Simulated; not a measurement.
# Pb2B2Sc5Zr, a composed functional: a self-consistent calculation at fixed positions

Program: an electronic-structure code (development build), plane waves with its own PAW datasets. The cell is a crystal's, with a point defect. It was generated, and needn't be a real material.

## Input

Lengths are in Å, energies in eV and positions fractional. Keys for the starting density, mixing and convergence are left out.

```yaml
crystal:
  lattice:
    - [4.594198, -0.036371, -4.593928]
    - [-0.030771, 4.54653, 0.0056]
    - [4.577807, -0.02517, 4.577537]
  atoms:
    - { symbol: Pb, position: [0.060708, 0.999833, 0.005746] }
    - { symbol: Pb, position: [0.456137, 0.922678, 0.471408] }
    - { symbol: B, position: [0.987127, 0.524551, 0.513447] }
    - { symbol: B, position: [0.53402, 0.514571, 0.998286] }
    - { symbol: Sc, position: [0.246241, 0.514514, 0.7538] }
    - { symbol: Sc, position: [0.752596, 0.496978, 0.227099] }
    - { symbol: Sc, position: [0.00665, 0.983623, 0.528517] }
    - { symbol: Zr, position: [0.502595, 0.030054, 0.01712] }
    - { symbol: Sc, position: [0.233223, 0.513169, 0.208681] }
    - { symbol: Sc, position: [0.755651, 0.513714, 0.731429] }
kpoints:
  mp_grid: { grid: [3, 4, 3], shift: [0.5, 0.5, 0.5] }
magnetization:
  spin_polarized: false
scf:
  occupations: { method: gaussian, width: 0.0527 }
  lower_state_search: "off"
hamiltonian:
  pseudopotentials: { kind: paw }
  xc:
    exchange: { pbe: { weight: 1.0, kappa: 0.962, mu: 0.1632 } }
    correlation: pbe
basis:
  ecutwfc: 420
```

## Result

- Free energy: -38686.6596 eV per cell, -3868.6660 eV per atom (its zero depends on the PAW datasets)
- Energy extrapolated to zero smearing: -38686.6569 eV per cell
- Valence electrons: 101
- k-points at the start of the run: 18
- Spin: not polarised

Electrons near each atom are the smooth valence density's integral over a sphere (radii in Å: Pb 1.40, B 1.15, Sc 1.40, Zr 1.40). The spheres may overlap, only waves up to 11 Å⁻¹ are summed, and the values aren't ionic charges.

| Atom | Electrons |
|---|---|
| Pb 1 | 12.31 |
| Pb 2 | 12.23 |
| B 3 | 3.05 |
| B 4 | 3.15 |
| Sc 5 | 9.74 |
| Sc 6 | 9.79 |
| Sc 7 | 9.77 |
| Zr 8 | 10.22 |
| Sc 9 | 9.76 |
| Sc 10 | 9.81 |

Long-wave Fourier components of the smooth valence density, as its integral over the cell times exp(-iG·r), in electrons:

| h k l | d, Å | Re | Im |
|---|---|---|---|
| 1 0 0 | 6.497 | 0.78 | -7.18 |
| 0 0 1 | 6.474 | 3.77 | -1.37 |
| 1 0 -1 | 4.586 | -1.32 | -6.03 |
| 1 0 1 | 4.586 | -1.92 | 1.16 |
| 0 1 0 | 4.546 | -1.66 | 6.75 |
| 1 -1 0 | 3.745 | -2.46 | -4.80 |
| 0 1 -1 | 3.734 | -0.80 | -4.75 |
| 0 1 1 | 3.707 | -1.65 | -8.06 |
| 1 1 0 | 3.705 | 1.45 | -8.08 |
| 1 -1 1 | 3.251 | 5.58 | 0.91 |
| 2 0 0 | 3.248 | 2.53 | -3.59 |
| 0 0 2 | 3.237 | 6.23 | -8.27 |
| 1 -1 -1 | 3.232 | 5.53 | -6.80 |
| 1 1 -1 | 3.225 | 5.21 | 2.15 |

This state isn't known to be the ground state.
